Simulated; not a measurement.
# Sb4Fe2, BLYP: a self-consistent calculation at fixed positions

Program: an electronic-structure code (development build), plane waves with its own PAW datasets. The cell matches entry 1520983 of the Crystallography Open Database, at 1.016 times its volume per atom.

## Input

Lengths are in Å, energies in eV and positions fractional. Keys for the starting density, mixing and convergence are left out.

```yaml
crystal:
  lattice:
    - [5.85297325, 0.0, 0.0]
    - [0.0, 6.55657642, 0.0]
    - [0.0, 0.0, 3.21044076]
  atoms:
    - { symbol: Sb, position: [0.1882, 0.6437, 0.0] }
    - { symbol: Sb, position: [0.8118, 0.3563, 0.0] }
    - { symbol: Sb, position: [0.6882, 0.8563, 0.5] }
    - { symbol: Sb, position: [0.3118, 0.1437, 0.5] }
    - { symbol: Fe, position: [0.0, 0.0, 0.0] }
    - { symbol: Fe, position: [0.5, 0.5, 0.5] }
kpoints:
  mp_grid: { grid: [3, 3, 6], shift: [0.5, 0.0, 0.0] }
magnetization:
  spin_polarized: false
scf:
  occupations: { method: fermi_dirac, width: 0.024 }
  lower_state_search: "off"
hamiltonian:
  pseudopotentials: { kind: paw }
  xc: blyp
basis:
  ecutwfc: 420
```

## Result

- Free energy: -34980.5328 eV per cell, -5830.0888 eV per atom (its zero depends on the PAW datasets)
- Energy extrapolated to zero smearing: -34980.5325 eV per cell
- Valence electrons: 92
- k-points at the start of the run: 16
- Spin: not polarised

Electrons near each atom are the smooth valence density's integral over a sphere (radii in Å: Sb 1.40, Fe 1.40). The spheres may overlap, only waves up to 11 Å⁻¹ are summed, and the values aren't ionic charges.

| Atom | Electrons |
|---|---|
| Sb 1 | 13.24 |
| Sb 2 | 13.24 |
| Sb 3 | 13.24 |
| Sb 4 | 13.24 |
| Fe 5 | 15.91 |
| Fe 6 | 15.91 |

Long-wave Fourier components of the smooth valence density, as its integral over the cell times exp(-iG·r), in electrons:

| h k l | d, Å | Re | Im |
|---|---|---|---|
| 1 1 0 | 4.366 | 16.5 | 0.00 |
| 1 -1 0 | 4.366 | 16.5 | 0.00 |
| 0 2 0 | 3.278 | 15.3 | 0.00 |
| 2 0 0 | 2.926 | -2.17 | 0.00 |
| 0 1 1 | 2.883 | 1.20 | 0.00 |
| 0 1 -1 | 2.883 | 1.20 | 0.00 |
| 1 2 0 | 2.860 | -30.6 | 0.00 |
| 1 -2 0 | 2.860 | 30.6 | 0.00 |
| 1 0 1 | 2.815 | 35.1 | 0.00 |
| 1 0 -1 | 2.815 | 35.1 | 0.00 |
| 2 1 0 | 2.672 | 17.7 | 0.00 |
| 2 -1 0 | 2.672 | -17.7 | 0.00 |
| 1 1 1 | 2.587 | 22.6 | 0.00 |
| 1 1 -1 | 2.587 | 22.6 | 0.00 |

This state isn't known to be the ground state.
